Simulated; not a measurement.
# ScAs, HSE06: a self-consistent calculation at fixed positions

Program: an electronic-structure code (development build), plane waves with its own PAW datasets. The cell is a known structure type with other elements put in, at an estimated volume. It was generated, and needn't be a real material.

## Input

Lengths are in Å, energies in eV and positions fractional. Keys for the starting density, mixing and convergence are left out.

```yaml
crystal:
  lattice:
    - [3.4277, 0.0, 0.0]
    - [0.0, 3.4277, 0.0]
    - [0.0, 0.0, 3.4277]
  atoms:
    - { symbol: Sc, position: [0.5, 0.5, 0.5] }
    - { symbol: As, position: [0.0, 0.0, 0.0] }
kpoints:
  mp_grid: { grid: [3, 3, 3], shift: [0, 0, 0] }
magnetization:
  spin_polarized: false
scf:
  occupations: { method: fermi_dirac }
hamiltonian:
  pseudopotentials: { kind: paw }
  xc: hse06
basis:
  ecutwfc: 420
```

## Result

The hybrid ran on the mesh above. Its free energy and density were then corrected to a 5×5×5 mesh, by adding the change that a PBE run showed between the two meshes.

- Free energy: -6995.0008 eV per cell, -3497.5004 eV per atom (its zero depends on the PAW datasets)
- Valence electrons: 26
- k-points at the start of the run: 4
- Spin: not polarised

Electrons near each atom are the smooth valence density's integral over a sphere (radii in Å: Sc 1.40, As 1.40). The spheres may overlap, only waves up to 11 Å⁻¹ are summed, and the values aren't ionic charges.

| Atom | Electrons |
|---|---|
| Sc 1 | 9.33 |
| As 2 | 14.21 |

Long-wave Fourier components of the smooth valence density, as its integral over the cell times exp(-iG·r), in electrons:

| h k l | d, Å | Re | Im |
|---|---|---|---|
| 0 0 1 | 3.428 | 4.12 | 0.00 |
| 0 1 0 | 3.428 | 4.12 | 0.00 |
| 1 0 0 | 3.428 | 4.12 | 0.00 |
| 0 1 1 | 2.424 | 13.7 | 0.00 |
| 0 1 -1 | 2.424 | 13.7 | 0.00 |
| 1 0 1 | 2.424 | 13.7 | 0.00 |
| 1 0 -1 | 2.424 | 13.7 | 0.00 |
| 1 1 0 | 2.424 | 13.7 | 0.00 |
| 1 -1 0 | 2.424 | 13.7 | 0.00 |
| 1 1 1 | 1.979 | 2.92 | 0.00 |
| 1 1 -1 | 1.979 | 2.92 | 0.00 |
| 1 -1 1 | 1.979 | 2.92 | 0.00 |
| 1 -1 -1 | 1.979 | 2.92 | 0.00 |
| 0 0 2 | 1.714 | 9.03 | 0.00 |

This state isn't known to be the ground state.
